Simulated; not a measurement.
# O6Ba2B2Ca, PBE: a self-consistent calculation at fixed positions

Program: an electronic-structure code (development build), plane waves with its own PAW datasets. The cell is a slab in vacuum. It was generated, and needn't be a real material.

## Input

Lengths are in Å, energies in eV and positions fractional. Keys for the starting density, mixing and convergence are left out.

```yaml
crystal:
  lattice:
    - [6.521979, 0.0, 0.0]
    - [-2.185581, -4.919843, 0.0]
    - [0.0, 0.0, 12.463634]
  atoms:
    - { symbol: O, position: [0.900317, 0.255344, 0.136005] }
    - { symbol: O, position: [0.356285, 0.289365, 0.296036] }
    - { symbol: Ba, position: [0.392746, 0.612602, 0.120175] }
    - { symbol: Ba, position: [0.889137, 0.931791, 0.326987] }
    - { symbol: O, position: [0.817621, 0.611865, 0.138835] }
    - { symbol: O, position: [0.35821, 0.085553, 0.134634] }
    - { symbol: O, position: [0.459573, 0.946767, 0.298041] }
    - { symbol: O, position: [0.90911, 0.456878, 0.305996] }
    - { symbol: B, position: [0.869928, 0.41704, 0.192365] }
    - { symbol: B, position: [0.395464, 0.136713, 0.239893] }
    - { symbol: Ca, position: [0.030394, 0.982607, 0.050439] }
kpoints:
  mp_grid: { grid: [3, 4, 1], shift: [0.0, 0.5, 0.0] }
magnetization:
  spin_polarized: false
scf:
  occupations: { method: fermi_dirac }
  lower_state_search: "off"
hamiltonian:
  pseudopotentials: { kind: paw }
  xc: pbe
basis:
  ecutwfc: 420
```

## Result

- Free energy: -17441.0454 eV per cell, -1585.5496 eV per atom (its zero depends on the PAW datasets)
- Energy extrapolated to zero smearing: -17440.9960 eV per cell
- Valence electrons: 72
- k-points at the start of the run: 6
- Spin: not polarised

Electrons near each atom are the smooth valence density's integral over a sphere (radii in Å: O 0.95, Ba 1.40, B 1.15, Ca 1.40). The spheres may overlap, only waves up to 11 Å⁻¹ are summed, and the values aren't ionic charges.

| Atom | Electrons |
|---|---|
| O 1 | 6.03 |
| O 2 | 5.99 |
| Ba 3 | 7.38 |
| Ba 4 | 7.34 |
| O 5 | 5.83 |
| O 6 | 5.90 |
| O 7 | 5.69 |
| O 8 | 5.75 |
| B 9 | 5.98 |
| B 10 | 6.30 |
| Ca 11 | 8.64 |

Long-wave Fourier components of the smooth valence density, as the integral over the cell of the density times exp(-iG·r), in electrons:

| h k l | d, Å | Re | Im |
|---|---|---|---|
| 0 0 1 | 12.464 | 18.6 | -53.7 |
| 0 0 2 | 6.232 | -17.8 | -15.0 |
| 1 0 0 | 5.960 | 6.58 | 0.06 |
| 1 0 1 | 5.377 | 5.67 | -4.20 |
| 1 0 -1 | 5.377 | 3.70 | -1.13 |
| 0 1 0 | 4.920 | 6.69 | -5.01 |
| 1 -1 0 | 4.893 | 3.74 | -6.94 |
| 0 1 1 | 4.576 | -3.84 | -2.27 |
| 0 1 -1 | 4.576 | 7.14 | 2.78 |
| 1 -1 1 | 4.554 | -1.19 | -0.90 |
| 1 -1 -1 | 4.554 | 10.2 | -3.10 |
| 1 0 2 | 4.307 | 4.77 | -3.51 |
| 1 0 -2 | 4.307 | 7.86 | 0.36 |
| 0 0 3 | 4.154 | 3.81 | -6.38 |

This state isn't known to be the ground state.
